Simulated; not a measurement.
# ZnF6Sn, PBE: a self-consistent calculation at fixed positions

Program: an electronic-structure code (development build), plane waves with its own PAW datasets. The cell is disordered. It was generated, and needn't be a real material.

## Input

Lengths are in Å, energies in eV and positions fractional. Keys for the starting density, mixing and convergence are left out.

```yaml
crystal:
  lattice:
    - [4.771339, 0.661496, 1.077381]
    - [0.462303, 5.0255, -0.354984]
    - [0.6925, -0.00174, 5.113908]
  atoms:
    - { symbol: Zn, position: [0.168567, 0.422349, 0.785714] }
    - { symbol: F, position: [0.287722, 0.362355, 0.259314] }
    - { symbol: F, position: [0.323455, 0.74428, 0.392398] }
    - { symbol: F, position: [0.919586, 0.645561, 0.31223] }
    - { symbol: F, position: [0.91133, 0.858322, 0.688392] }
    - { symbol: F, position: [0.602974, 0.578819, 0.999759] }
    - { symbol: F, position: [0.602292, 0.181609, 0.891268] }
    - { symbol: Sn, position: [0.80845, 0.163218, 0.309794] }
kpoints:
  mp_grid: { grid: [4, 4, 4], shift: [0.0, 0.0, 0.0] }
magnetization:
  spin_polarized: false
scf:
  occupations: { method: fermi_dirac }
  lower_state_search: "off"
hamiltonian:
  pseudopotentials: { kind: paw }
  xc: pbe
basis:
  ecutwfc: 420
```

## Result

- Free energy: -14181.1886 eV per cell, -1772.6486 eV per atom (its zero depends on the PAW datasets)
- Energy extrapolated to zero smearing: -14181.1169 eV per cell
- Valence electrons: 68
- k-points at the start of the run: 36
- Spin: not polarised

Electrons near each atom are the smooth valence density's integral over a sphere (radii in Å: Zn 1.40, F 0.96, Sn 1.40). The spheres may overlap, only waves up to 11 Å⁻¹ are summed, and the values aren't ionic charges.

| Atom | Electrons |
|---|---|
| Zn 1 | 10.47 |
| F 2 | 6.57 |
| F 3 | 6.48 |
| F 4 | 6.58 |
| F 5 | 6.50 |
| F 6 | 6.51 |
| F 7 | 6.53 |
| Sn 8 | 11.73 |

Long-wave Fourier components of the smooth valence density, as the integral over the cell of the density times exp(-iG·r), in electrons:

| h k l | d, Å | Re | Im |
|---|---|---|---|
| 0 1 0 | 4.902 | -10.5 | -4.94 |
| 0 0 1 | 4.794 | -0.57 | -6.66 |
| 1 0 0 | 4.494 | 4.94 | 3.43 |
| 1 0 1 | 4.116 | -6.17 | 4.70 |
| 1 1 0 | 3.801 | 2.33 | 17.6 |
| 0 1 -1 | 3.696 | -5.93 | -7.33 |
| 1 1 1 | 3.321 | -10.2 | -10.5 |
| 0 1 1 | 3.209 | -6.43 | -6.76 |
| 1 -1 1 | 3.007 | 5.31 | 2.25 |
| 1 -1 0 | 2.974 | -0.10 | 8.99 |
| 1 0 -1 | 2.806 | -12.2 | 2.29 |
| 1 1 -1 | 2.724 | 2.94 | 5.87 |
| 1 0 2 | 2.535 | -14.7 | 2.32 |
| 0 2 0 | 2.451 | -7.19 | -2.94 |

This state isn't known to be the ground state.
